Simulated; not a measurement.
# Ga2Ag2La2, PBE: a self-consistent calculation at fixed positions

Program: an electronic-structure code (development build), plane waves with its own PAW datasets. The cell is a known structure type with other elements put in, at an estimated volume. It was generated, and needn't be a real material.

## Input

Lengths are in Å, energies in eV and positions fractional. Keys for the starting density, mixing and convergence are left out.

```yaml
crystal:
  lattice:
    - [2.303553, 3.989872, 0.0]
    - [-2.303553, 3.989872, 0.0]
    - [0.0, 0.0, 7.980754]
  atoms:
    - { symbol: Ga, position: [0.3333, 0.3334, 0.4582] }
    - { symbol: Ga, position: [0.6666, 0.6667, 0.9582] }
    - { symbol: Ag, position: [0.3333, 0.3334, 0.0014] }
    - { symbol: Ag, position: [0.6666, 0.6667, 0.5014] }
    - { symbol: La, position: [0.0, 0.0, 0.25] }
    - { symbol: La, position: [0.0, 0.0, 0.75] }
kpoints:
  mp_grid: { grid: [5, 5, 3], shift: [0.0, 0.0, 0.0] }
magnetization:
  spin_polarized: false
scf:
  occupations: { method: fermi_dirac }
  lower_state_search: "off"
hamiltonian:
  pseudopotentials: { kind: paw }
  xc: pbe
basis:
  ecutwfc: 420
```

## Result

- Free energy: -35250.0803 eV per cell, -5875.0134 eV per atom (its zero depends on the PAW datasets)
- Energy extrapolated to zero smearing: -35249.9448 eV per cell
- Valence electrons: 86
- k-points at the start of the run: 24
- Spin: not polarised

Electrons near each atom are the smooth valence density's integral over a sphere (radii in Å: Ga 1.40, Ag 1.40, La 1.40). The spheres may overlap, only waves up to 11 Å⁻¹ are summed, and the values aren't ionic charges.

| Atom | Electrons |
|---|---|
| Ga 1 | 12.02 |
| Ga 2 | 12.02 |
| Ag 3 | 18.16 |
| Ag 4 | 18.16 |
| La 5 | 8.18 |
| La 6 | 8.18 |

Long-wave Fourier components of the smooth valence density, as its integral over the cell times exp(-iG·r), in electrons:

| h k l | d, Å | Re | Im |
|---|---|---|---|
| 0 0 2 | 3.990 | 36.0 | 10.0 |
| 1 1 0 | 3.990 | -13.5 | 0.00 |
| 0 1 0 | 3.990 | -13.5 | 0.01 |
| 1 0 0 | 3.990 | -13.5 | -0.01 |
| 1 1 1 | 3.569 | 4.73 | 7.82 |
| 1 1 -1 | 3.569 | -4.73 | 7.82 |
| 0 1 1 | 3.569 | -4.74 | -7.81 |
| 0 1 -1 | 3.569 | 4.73 | -7.82 |
| 1 0 1 | 3.569 | -4.73 | -7.82 |
| 1 0 -1 | 3.569 | 4.74 | -7.81 |
| 1 1 2 | 2.821 | -26.7 | -4.20 |
| 1 1 -2 | 2.821 | -26.7 | 4.20 |
| 0 1 2 | 2.821 | -26.7 | -4.19 |
| 0 1 -2 | 2.821 | -26.7 | 4.21 |

This state isn't known to be the ground state.
